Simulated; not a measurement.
# Zn2Si2Eu2, a composed functional: a self-consistent calculation at fixed positions

Program: an electronic-structure code (development build), plane waves with its own PAW datasets. The cell is strained, with displaced atoms. It was generated, and needn't be a real material.

## Input

Lengths are in Å, energies in eV and positions fractional. Keys for the starting density, mixing and convergence are left out.

```yaml
crystal:
  lattice:
    - [2.182963, 3.82595, 0.011643]
    - [-2.221044, 3.847936, -0.037584]
    - [0.098591, -0.029996, 8.749879]
  atoms:
    - { symbol: Zn, position: [0.284461, 0.388844, 0.243991] }
    - { symbol: Zn, position: [0.714403, 0.638608, 0.755924] }
    - { symbol: Si, position: [0.35771, 0.399265, 0.783016] }
    - { symbol: Si, position: [0.64824, 0.67956, 0.276611] }
    - { symbol: Eu, position: [0.980064, 0.052079, 0.011786] }
    - { symbol: Eu, position: [0.059104, 0.941263, 0.491143] }
kpoints:
  mp_grid: { grid: [5, 5, 2], shift: [0.0, 0.0, 0.0] }
magnetization:
  spin_polarized: false
scf:
  occupations: { method: fermi_dirac, width: 0.0103 }
  lower_state_search: "off"
hamiltonian:
  pseudopotentials: { kind: paw }
  xc: { exchange: slater, correlation: lda }
basis:
  ecutwfc: 420
```

## Result

- Free energy: -24829.0230 eV per cell, -4138.1705 eV per atom (its zero depends on the PAW datasets)
- Energy extrapolated to zero smearing: -24828.9856 eV per cell
- Valence electrons: 66
- k-points at the start of the run: 26
- Spin: not polarised

Electrons near each atom are the smooth valence density's integral over a sphere (radii in Å: Zn 1.40, Si 1.40, Eu 1.40). The spheres may overlap, only waves up to 11 Å⁻¹ are summed, and the values aren't ionic charges.

| Atom | Electrons |
|---|---|
| Zn 1 | 11.36 |
| Zn 2 | 11.34 |
| Si 3 | 3.19 |
| Si 4 | 3.21 |
| Eu 5 | 14.69 |
| Eu 6 | 14.68 |

Long-wave Fourier components of the smooth valence density, as its integral over the cell times exp(-iG·r), in electrons:

| h k l | d, Å | Re | Im |
|---|---|---|---|
| 0 0 1 | 8.748 | 0.98 | -2.05 |
| 0 0 2 | 4.374 | 0.77 | 1.23 |
| 1 1 0 | 3.837 | 12.0 | -1.29 |
| 0 1 0 | 3.835 | 5.99 | 2.25 |
| 1 0 0 | 3.803 | 15.7 | -2.73 |
| 0 1 -1 | 3.542 | 10.0 | -7.11 |
| 1 1 -1 | 3.522 | -12.7 | 0.32 |
| 1 0 1 | 3.508 | -15.0 | 3.36 |
| 1 1 1 | 3.505 | 11.8 | -3.37 |
| 0 1 1 | 3.483 | -11.0 | -8.65 |
| 1 0 -1 | 3.467 | 15.9 | 6.25 |
| 0 1 -2 | 2.917 | 32.0 | -0.25 |
| 0 0 3 | 2.916 | -2.03 | -3.61 |
| 1 1 -2 | 2.894 | 26.7 | -2.16 |

This state isn't known to be the ground state.
